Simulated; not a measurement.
# Ba2InNaF6, PBE: a self-consistent calculation at fixed positions

Program: an electronic-structure code (development build), plane waves with its own PAW datasets. The cell is a known structure type with other elements put in, then strained and with its atoms displaced. It was generated, and needn't be a real material.

## Input

Lengths are in Å, energies in eV and positions fractional. Keys for the starting density, mixing and convergence are left out.

```yaml
crystal:
  lattice:
    - [0.046768, 4.473416, 4.497885]
    - [4.381103, -0.008573, 4.553226]
    - [4.333931, 4.481586, 0.038599]
  atoms:
    - { symbol: Ba, position: [0.234775, 0.236053, 0.281019] }
    - { symbol: Ba, position: [0.742879, 0.731442, 0.750674] }
    - { symbol: In, position: [0.018112, 0.988712, 0.992971] }
    - { symbol: Na, position: [0.488842, 0.497085, 0.501666] }
    - { symbol: F, position: [0.777614, 0.235275, 0.216569] }
    - { symbol: F, position: [0.241722, 0.768715, 0.23189] }
    - { symbol: F, position: [0.221309, 0.754537, 0.788157] }
    - { symbol: F, position: [0.739303, 0.225528, 0.785775] }
    - { symbol: F, position: [0.247494, 0.219472, 0.766671] }
    - { symbol: F, position: [0.750866, 0.777895, 0.247947] }
kpoints:
  mp_grid: { grid: [4, 4, 4], shift: [0.0, 0.5, 0.0] }
magnetization:
  spin_polarized: false
scf:
  occupations: { method: fermi_dirac }
  lower_state_search: "off"
hamiltonian:
  pseudopotentials: { kind: paw }
  xc: pbe
basis:
  ecutwfc: 420
```

## Result

- Free energy: -23842.2961 eV per cell, -2384.2296 eV per atom (its zero depends on the PAW datasets)
- Energy extrapolated to zero smearing: -23842.2339 eV per cell
- Valence electrons: 84
- k-points at the start of the run: 32
- Spin: not polarised

Electrons near each atom are the smooth valence density's integral over a sphere (radii in Å: Ba 1.40, In 1.40, Na 1.40, F 0.96). The spheres may overlap, only waves up to 11 Å⁻¹ are summed, and the values aren't ionic charges.

| Atom | Electrons |
|---|---|
| Ba 1 | 7.32 |
| Ba 2 | 7.32 |
| In 3 | 12.05 |
| Na 4 | 8.38 |
| F 5 | 6.72 |
| F 6 | 6.71 |
| F 7 | 6.76 |
| F 8 | 6.69 |
| F 9 | 6.71 |
| F 10 | 6.69 |

Long-wave Fourier components of the smooth valence density, as its integral over the cell times exp(-iG·r), in electrons:

| h k l | d, Å | Re | Im |
|---|---|---|---|
| 0 1 0 | 5.168 | 7.27 | 0.63 |
| 1 1 1 | 5.155 | 7.17 | -0.52 |
| 0 0 1 | 5.095 | 7.14 | 0.48 |
| 1 0 0 | 5.083 | 5.11 | -1.68 |
| 1 1 0 | 4.505 | 18.6 | -0.49 |
| 1 0 1 | 4.482 | 18.6 | -0.59 |
| 0 1 1 | 4.333 | 19.0 | -0.02 |
| 0 1 -1 | 3.183 | 11.5 | 1.04 |
| 2 1 1 | 3.171 | 10.8 | 0.85 |
| 1 2 1 | 3.157 | 11.3 | 2.65 |
| 1 -1 0 | 3.115 | 10.7 | -1.49 |
| 1 1 2 | 3.115 | 11.2 | 0.06 |
| 1 0 -1 | 3.091 | 10.9 | 1.04 |
| 1 2 0 | 2.725 | -0.98 | -0.39 |

This state isn't known to be the ground state.
